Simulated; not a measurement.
# Cu2S4, a composed functional: a self-consistent calculation at fixed positions

Program: an electronic-structure code (development build), plane waves with its own PAW datasets. The cell is a known structure type with other elements put in, at an estimated volume. It was generated, and needn't be a real material.

## Input

Lengths are in Å, energies in eV and positions fractional. Keys for the starting density, mixing and convergence are left out.

```yaml
crystal:
  lattice:
    - [3.069854, 0.0, 0.0]
    - [-1.534927, 2.658571, 0.0]
    - [0.0, 0.0, 12.250085]
  atoms:
    - { symbol: Cu, position: [0.3333, 0.6667, 0.25], spin: 1.0 }
    - { symbol: Cu, position: [0.6666, 0.3333, 0.75], spin: 1.0 }
    - { symbol: S, position: [0.3333, 0.6667, 0.625] }
    - { symbol: S, position: [0.6666, 0.3333, 0.125] }
    - { symbol: S, position: [0.3333, 0.6667, 0.875] }
    - { symbol: S, position: [0.6667, 0.3334, 0.375] }
kpoints:
  mp_grid: { grid: [7, 7, 2], shift: [0, 0, 0] }
magnetization:
  spin_polarized: true
scf:
  occupations: { method: fermi_dirac }
hamiltonian:
  pseudopotentials: { kind: paw }
  xc:
    exchange: pbe
    correlation: pbe
    exx: { coeff: 0.367, omega: 0.264 }
basis:
  ecutwfc: 420
```

## Result

- Free energy: -16854.2545 eV per cell, -2809.0424 eV per atom (its zero depends on the PAW datasets)
- Energy extrapolated to zero smearing: -16854.2052 eV per cell
- Valence electrons: 62
- k-points at the start of the run: 50
- Spin: collinear
- Total spin moment of the cell: about 0.0 μB

Electrons near each atom are the smooth valence density's integral over a sphere (radii in Å: Cu 1.40, S 1.32). The spheres may overlap, only waves up to 11 Å⁻¹ are summed, and the values aren't ionic charges. The spin moments are the program's own, from other spheres that don't overlap.

| Atom | Electrons | Spin moment, μB |
|---|---|---|
| Cu 1 | 19.05 | 0.00 |
| Cu 2 | 19.05 | 0.00 |
| S 3 | 5.15 | 0.16 |
| S 4 | 5.15 | -0.16 |
| S 5 | 5.15 | -0.16 |
| S 6 | 5.15 | 0.16 |

Long-wave Fourier components of the smooth valence density, as its integral over the cell times exp(-iG·r), in electrons:

| h k l | d, Å | Re | Im |
|---|---|---|---|
| 0 0 2 | 6.125 | -35.2 | 0.00 |
| 0 0 4 | 3.062 | 18.9 | 0.00 |
| 1 0 0 | 2.659 | -17.7 | 0.00 |
| 1 -1 0 | 2.659 | -17.7 | -0.01 |
| 0 1 0 | 2.659 | -17.7 | 0.00 |
| 1 0 1 | 2.598 | -18.9 | -0.01 |
| 1 0 -1 | 2.598 | 18.9 | 0.01 |
| 1 -1 1 | 2.598 | 18.9 | 0.01 |
| 1 -1 -1 | 2.598 | -18.9 | -0.01 |
| 0 1 1 | 2.598 | 18.9 | 0.00 |
| 0 1 -1 | 2.598 | -18.9 | 0.00 |
| 1 0 2 | 2.439 | 13.1 | 0.01 |
| 1 0 -2 | 2.439 | 13.1 | 0.00 |
| 1 -1 2 | 2.439 | 13.1 | 0.00 |

This state isn't known to be the ground state.
